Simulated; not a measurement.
# C8Se16, a composed functional: a self-consistent calculation at fixed positions

Program: an electronic-structure code (development build), plane waves with its own PAW datasets. The cell is disordered. It was generated, and needn't be a real material.

## Input

Lengths are in Å, energies in eV and positions fractional. Keys for the starting density, mixing and convergence are left out.

```yaml
crystal:
  lattice:
    - [8.844329, 0.482898, 1.542089]
    - [-1.031666, 8.88249, 0.33131]
    - [0.056827, -0.789393, 7.719478]
  atoms:
    - { symbol: C, position: [0.147811, 0.672619, 0.272642] }
    - { symbol: C, position: [0.577131, 0.660634, 0.861439] }
    - { symbol: C, position: [0.566849, 0.432168, 0.512893] }
    - { symbol: C, position: [0.995812, 0.04241, 0.146052] }
    - { symbol: C, position: [0.595537, 0.710555, 0.54743] }
    - { symbol: C, position: [0.930027, 0.99967, 0.465671] }
    - { symbol: C, position: [0.897468, 0.27637, 0.551359] }
    - { symbol: C, position: [0.225629, 0.192333, 0.033574] }
    - { symbol: Se, position: [0.347123, 0.895132, 0.563514] }
    - { symbol: Se, position: [0.593778, 0.993811, 0.822236] }
    - { symbol: Se, position: [0.861549, 0.31256, 0.098302] }
    - { symbol: Se, position: [0.869389, 0.780557, 0.733281] }
    - { symbol: Se, position: [0.419562, 0.830599, 0.151358] }
    - { symbol: Se, position: [0.036831, 0.485552, 0.770524] }
    - { symbol: Se, position: [0.649173, 0.344565, 0.819824] }
    - { symbol: Se, position: [0.304738, 0.498838, 0.986237] }
    - { symbol: Se, position: [0.152529, 0.812922, 0.929595] }
    - { symbol: Se, position: [0.47067, 0.182811, 0.217879] }
    - { symbol: Se, position: [0.58685, 0.53063, 0.179943] }
    - { symbol: Se, position: [0.344154, 0.240811, 0.67998] }
    - { symbol: Se, position: [0.192023, 0.383561, 0.383653] }
    - { symbol: Se, position: [0.016571, 0.102239, 0.78706] }
    - { symbol: Se, position: [0.749241, 0.844047, 0.242743] }
    - { symbol: Se, position: [0.860097, 0.55439, 0.408393] }
kpoints:
  mp_grid: { grid: [2, 2, 3], shift: [0.5, 0.0, 0.0] }
magnetization:
  spin_polarized: false
scf:
  occupations: { method: fermi_dirac }
  lower_state_search: "off"
hamiltonian:
  pseudopotentials: { kind: paw }
  xc: { exchange: pbe, correlation: none }
basis:
  ecutwfc: 420
```

## Result

- Free energy: -88693.0828 eV per cell, -3695.5451 eV per atom (its zero depends on the PAW datasets)
- Energy extrapolated to zero smearing: -88692.6828 eV per cell
- Valence electrons: 288
- k-points at the start of the run: 6
- Spin: not polarised

Electrons near each atom are the smooth valence density's integral over a sphere (radii in Å: C 1.06, Se 1.40). The spheres may overlap, only waves up to 11 Å⁻¹ are summed, and the values aren't ionic charges.

| Atom | Electrons |
|---|---|
| C 1 | 2.93 |
| C 2 | 2.96 |
| C 3 | 2.95 |
| C 4 | 2.94 |
| C 5 | 2.94 |
| C 6 | 2.91 |
| C 7 | 2.94 |
| C 8 | 2.93 |
| Se 9 | 14.51 |
| Se 10 | 14.51 |
| Se 11 | 14.53 |
| Se 12 | 14.51 |
| Se 13 | 14.52 |
| Se 14 | 14.52 |
| Se 15 | 14.53 |
| Se 16 | 14.53 |
| Se 17 | 14.52 |
| Se 18 | 14.51 |
| Se 19 | 14.55 |
| Se 20 | 14.52 |
| Se 21 | 14.50 |
| Se 22 | 14.53 |
| Se 23 | 14.51 |
| Se 24 | 14.52 |

Long-wave Fourier components of the smooth valence density, as its integral over the cell times exp(-iG·r), in electrons:

| h k l | d, Å | Re | Im |
|---|---|---|---|
| 0 1 0 | 8.921 | -14.0 | -3.28 |
| 1 0 0 | 8.848 | -8.20 | -0.38 |
| 0 0 1 | 7.631 | 25.5 | 13.3 |
| 1 -1 0 | 6.423 | -2.53 | -6.38 |
| 1 0 1 | 6.334 | -1.04 | 23.9 |
| 1 1 0 | 6.150 | -21.9 | -3.81 |
| 0 1 -1 | 5.969 | -8.56 | -19.0 |
| 0 1 1 | 5.643 | 10.4 | 17.4 |
| 1 -1 1 | 5.366 | 0.51 | 9.27 |
| 1 0 -1 | 5.348 | -18.1 | -25.2 |
| 1 1 1 | 4.984 | 26.6 | 10.6 |
| 1 1 -1 | 4.614 | 55.6 | 3.60 |
| 1 -1 -1 | 4.560 | -22.0 | 16.3 |
| 0 2 0 | 4.460 | -2.52 | 44.2 |

This state isn't known to be the ground state.
